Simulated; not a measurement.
# K2Zn2Sb2, HSE06: a self-consistent calculation at fixed positions

Program: an electronic-structure code (development build), plane waves with its own PAW datasets. The cell is a known structure type with other elements put in, at an estimated volume, with no exact symmetry. It was generated, and needn't be a real material.

## Input

Lengths are in Å, energies in eV and positions fractional. Keys for the starting density, mixing and convergence are left out.

```yaml
crystal:
  lattice:
    - [4.54445259, -0.02920656, -0.00352424]
    - [-2.29752018, 3.89846466, 0.03816985]
    - [-0.00815062, 0.09722953, 10.56833041]
  atoms:
    - { symbol: K, position: [0.996229, 0.009646, 0.007612] }
    - { symbol: K, position: [0.99528, 0.991258, 0.500207] }
    - { symbol: Zn, position: [0.301463, 0.647957, 0.747411] }
    - { symbol: Zn, position: [0.676299, 0.368095, 0.242838] }
    - { symbol: Sb, position: [0.346239, 0.67652, 0.254319] }
    - { symbol: Sb, position: [0.677462, 0.35138, 0.764558] }
kpoints:
  mp_grid: { grid: [3, 3, 1], shift: [0, 0, 0] }
magnetization:
  spin_polarized: false
scf:
  occupations: { method: fermi_dirac, width: 0.0155 }
hamiltonian:
  pseudopotentials: { kind: paw }
  xc: hse06
basis:
  ecutwfc: 420
```

## Result

The hybrid ran on the mesh above. Its free energy and density were then corrected to a 5×5×2 mesh, by adding the change that a PBE run showed between the two meshes.

- Free energy: -22695.4785 eV per cell, -3782.5798 eV per atom (its zero depends on the PAW datasets)
- Valence electrons: 72
- k-points at the start of the run: 5
- Spin: not polarised

Electrons near each atom are the smooth valence density's integral over a sphere (radii in Å: K 1.40, Zn 1.40, Sb 1.40). The spheres may overlap, only waves up to 11 Å⁻¹ are summed, and the values aren't ionic charges.

| Atom | Electrons |
|---|---|
| K 1 | 7.84 |
| K 2 | 7.84 |
| Zn 3 | 11.23 |
| Zn 4 | 11.23 |
| Sb 5 | 13.25 |
| Sb 6 | 13.24 |

Long-wave Fourier components of the smooth valence density, as the integral over the cell of the density times exp(-iG·r), in electrons:

| h k l | d, Å | Re | Im |
|---|---|---|---|
| 0 0 1 | 10.567 | 1.25 | -0.42 |
| 0 0 2 | 5.284 | -31.5 | 0.96 |
| 1 -1 0 | 3.944 | -6.83 | -0.83 |
| 1 0 0 | 3.900 | -5.92 | 0.65 |
| 0 1 0 | 3.883 | -11.1 | 1.57 |
| 1 -1 -1 | 3.708 | -2.51 | 1.03 |
| 1 -1 1 | 3.683 | 1.68 | -2.95 |
| 1 0 1 | 3.669 | -1.17 | 3.84 |
| 0 1 1 | 3.667 | 2.70 | -3.20 |
| 1 0 -1 | 3.649 | 0.34 | -0.71 |
| 0 1 -1 | 3.623 | -3.89 | -1.04 |
| 0 0 3 | 3.522 | -2.72 | -0.53 |
| 1 -1 -2 | 3.177 | 26.7 | 2.36 |
| 0 1 2 | 3.157 | 31.6 | -2.63 |

This state isn't known to be the ground state.
